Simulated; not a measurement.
# HgO2, BLYP: a self-consistent calculation at fixed positions

Program: an electronic-structure code (development build), plane waves with its own PAW datasets. The cell is a crystal's, with a point defect. It was generated, and needn't be a real material.

## Input

Lengths are in Å, energies in eV and positions fractional. Keys for the starting density, mixing and convergence are left out.

```yaml
crystal:
  lattice:
    - [3.420442, 0.009683, 0.030261]
    - [-1.701835, 2.953253, -0.027502]
    - [0.047394, -1.997073, 5.933823]
  atoms:
    - { symbol: Hg, position: [0.093842, 0.040913, 0.017107] }
    - { symbol: O, position: [0.259136, 0.47875, 0.658933] }
    - { symbol: O, position: [0.759123, 0.561827, 0.313469] }
kpoints:
  mp_grid: { grid: [6, 6, 3], shift: [0.5, 0.0, 0.5] }
magnetization:
  spin_polarized: false
scf:
  occupations: { method: fermi_dirac }
  lower_state_search: "off"
hamiltonian:
  pseudopotentials: { kind: paw }
  xc: blyp
basis:
  ecutwfc: 420
```

## Result

- Free energy: -14970.4250 eV per cell, -4990.1417 eV per atom (its zero depends on the PAW datasets)
- Energy extrapolated to zero smearing: -14970.3059 eV per cell
- Valence electrons: 32
- k-points at the start of the run: 54
- Spin: not polarised

Electrons near each atom are the smooth valence density's integral over a sphere (radii in Å: Hg 1.40, O 0.95). The spheres may overlap, only waves up to 11 Å⁻¹ are summed, and the values aren't ionic charges.

| Atom | Electrons |
|---|---|
| Hg 1 | 18.25 |
| O 2 | 5.11 |
| O 3 | 5.18 |

Long-wave Fourier components of the smooth valence density, as its integral over the cell times exp(-iG·r), in electrons:

| h k l | d, Å | Re | Im |
|---|---|---|---|
| 0 0 1 | 5.925 | 12.0 | -2.31 |
| 0 0 2 | 2.962 | 7.27 | -3.45 |
| 1 0 0 | 2.933 | 10.1 | -6.76 |
| 0 1 -1 | 2.922 | 13.8 | -2.23 |
| 1 -1 0 | 2.904 | 13.6 | -3.83 |
| 1 -1 1 | 2.819 | 2.82 | -6.27 |
| 1 0 -1 | 2.806 | 3.25 | -4.43 |
| 0 1 0 | 2.800 | 3.56 | -1.98 |
| 1 0 1 | 2.481 | 14.5 | -6.53 |
| 0 1 -2 | 2.472 | 15.7 | -2.08 |
| 1 -1 -1 | 2.438 | 15.3 | -2.37 |
| 1 -1 2 | 2.294 | 12.3 | -3.88 |
| 1 0 -2 | 2.266 | 14.0 | -4.70 |
| 0 1 1 | 2.264 | 13.2 | -3.49 |

This state isn't known to be the ground state.
